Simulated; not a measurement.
# Cl8Cu2Rb4, r2SCAN: a self-consistent calculation at fixed positions

Program: an electronic-structure code (development build), plane waves with its own PAW datasets. The cell matches entry 1528214 of the Crystallography Open Database, at 1.018 times its volume per atom.

## Input

Lengths are in Å, energies in eV and positions fractional. Keys for the starting density, mixing and convergence are left out.

```yaml
crystal:
  lattice:
    - [0.0, 7.240976, 0.0]
    - [7.814459, -3.620488, 0.0]
    - [0.0, 0.0, -7.230915]
  atoms:
    - { symbol: Cl, position: [0.1496, 0.2992, 0.0] }
    - { symbol: Cl, position: [0.3504, 0.7008, 0.5] }
    - { symbol: Cl, position: [0.8504, 0.7008, 0.0] }
    - { symbol: Cl, position: [0.6496, 0.2992, 0.5] }
    - { symbol: Cl, position: [0.234, 0.0, 0.768] }
    - { symbol: Cl, position: [0.266, 0.0, 0.268] }
    - { symbol: Cl, position: [0.766, 0.0, 0.232] }
    - { symbol: Cl, position: [0.734, 0.0, 0.732] }
    - { symbol: Cu, position: [0.0, 0.0, 0.0] }
    - { symbol: Cu, position: [0.5, 0.0, 0.5] }
    - { symbol: Rb, position: [0.3584, 0.7168, 0.0] }
    - { symbol: Rb, position: [0.1416, 0.2832, 0.5] }
    - { symbol: Rb, position: [0.6416, 0.2832, 0.0] }
    - { symbol: Rb, position: [0.8584, 0.7168, 0.5] }
kpoints:
  mp_grid: { grid: [3, 3, 3], shift: [0.0, 0.0, 0.5] }
magnetization:
  spin_polarized: false
scf:
  occupations: { method: gaussian, width: 0.2355 }
  lower_state_search: "off"
hamiltonian:
  pseudopotentials: { kind: paw }
  xc: r2scan
basis:
  ecutwfc: 500
```

## Result

- Free energy: -35065.0233 eV per cell, -2504.6445 eV per atom (its zero depends on the PAW datasets)
- Energy extrapolated to zero smearing: -35064.9166 eV per cell
- Valence electrons: 130
- k-points at the start of the run: 8
- Spin: not polarised

Electrons near each atom are the smooth valence density's integral over a sphere (radii in Å: Cl 1.28, Cu 1.40, Rb 1.40). The spheres may overlap, only waves up to 11 Å⁻¹ are summed, and the values aren't ionic charges.

| Atom | Electrons |
|---|---|
| Cl 1 | 6.22 |
| Cl 2 | 6.22 |
| Cl 3 | 6.22 |
| Cl 4 | 6.22 |
| Cl 5 | 6.23 |
| Cl 6 | 6.23 |
| Cl 7 | 6.23 |
| Cl 8 | 6.23 |
| Cu 9 | 18.33 |
| Cu 10 | 18.33 |
| Rb 11 | 7.47 |
| Rb 12 | 7.47 |
| Rb 13 | 7.47 |
| Rb 14 | 7.47 |

Long-wave Fourier components of the smooth valence density, as its integral over the cell times exp(-iG·r), in electrons:

| h k l | d, Å | Re | Im |
|---|---|---|---|
| 0 1 0 | 7.814 | 47.6 | 0.00 |
| 1 0 1 | 4.863 | 30.7 | 0.00 |
| 1 0 -1 | 4.863 | 30.7 | 0.00 |
| 1 -1 1 | 4.863 | 30.7 | 0.00 |
| 1 -1 -1 | 4.863 | 30.7 | 0.00 |
| 0 2 0 | 3.907 | 14.9 | 0.00 |
| 1 1 1 | 3.650 | 32.6 | 0.00 |
| 1 1 -1 | 3.650 | 32.6 | 0.00 |
| 1 -2 1 | 3.650 | 32.6 | 0.00 |
| 1 -2 -1 | 3.650 | 32.6 | 0.00 |
| 2 -1 0 | 3.620 | 51.8 | 0.00 |
| 0 0 2 | 3.615 | 51.9 | 0.00 |
| 2 0 0 | 3.285 | 5.62 | 0.00 |
| 2 -2 0 | 3.285 | 5.62 | 0.00 |

This state isn't known to be the ground state.
